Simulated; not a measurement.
# Fe5Yb, PBE: a self-consistent calculation at fixed positions

Program: an electronic-structure code (development build), plane waves with its own PAW datasets. The cell is a known structure type with other elements put in, then strained and with its atoms displaced. It was generated, and needn't be a real material.

## Input

Lengths are in Å, energies in eV and positions fractional. Keys for the starting density, mixing and convergence are left out.

```yaml
crystal:
  lattice:
    - [5.016158, 0.006742, 0.007147]
    - [-2.50224, 4.267646, 0.137525]
    - [0.005655, 0.128916, 3.925431]
  atoms:
    - { symbol: Fe, position: [0.395416, 0.665877, 0.969917] }
    - { symbol: Fe, position: [0.668935, 0.3381, 0.962157] }
    - { symbol: Fe, position: [0.507919, 0.979292, 0.459267] }
    - { symbol: Fe, position: [0.499469, 0.519695, 0.498257] }
    - { symbol: Fe, position: [0.01397, 0.505781, 0.491945] }
    - { symbol: Yb, position: [0.982483, 0.952009, 0.024996] }
kpoints:
  mp_grid: { grid: [4, 4, 5], shift: [0.0, 0.5, 0.5] }
magnetization:
  spin_polarized: false
scf:
  occupations: { method: fermi_dirac }
  lower_state_search: "off"
hamiltonian:
  pseudopotentials: { kind: paw }
  xc: pbe
basis:
  ecutwfc: 420
```

## Result

- Free energy: -36195.1667 eV per cell, -6032.5278 eV per atom (its zero depends on the PAW datasets)
- Energy extrapolated to zero smearing: -36194.8896 eV per cell
- Valence electrons: 104
- k-points at the start of the run: 40
- Spin: not polarised

Electrons near each atom are the smooth valence density's integral over a sphere (radii in Å: Fe 1.40, Yb 1.40). The spheres may overlap, only waves up to 11 Å⁻¹ are summed, and the values aren't ionic charges.

| Atom | Electrons |
|---|---|
| Fe 1 | 16.21 |
| Fe 2 | 15.96 |
| Fe 3 | 16.07 |
| Fe 4 | 16.28 |
| Fe 5 | 15.91 |
| Yb 6 | 22.20 |

Long-wave Fourier components of the smooth valence density, as its integral over the cell times exp(-iG·r), in electrons:

| h k l | d, Å | Re | Im |
|---|---|---|---|
| 1 0 0 | 4.329 | -11.3 | 5.14 |
| 1 -1 0 | 4.319 | -2.41 | 2.69 |
| 0 1 0 | 4.264 | -8.64 | 9.87 |
| 0 0 1 | 3.919 | 5.42 | -1.53 |
| 0 1 1 | 2.985 | 17.3 | -5.34 |
| 1 0 1 | 2.958 | 12.1 | 1.99 |
| 1 -1 -1 | 2.948 | 19.5 | -4.84 |
| 1 -1 1 | 2.858 | 19.7 | -6.31 |
| 1 0 -1 | 2.855 | 13.1 | 8.04 |
| 0 1 -1 | 2.795 | 13.5 | 8.53 |
| 2 -1 0 | 2.508 | 21.5 | -10.6 |
| 1 1 0 | 2.476 | 22.4 | 0.69 |
| 1 -2 0 | 2.470 | 22.7 | -9.82 |
| 2 0 0 | 2.164 | 36.9 | 1.40 |

This state isn't known to be the ground state.
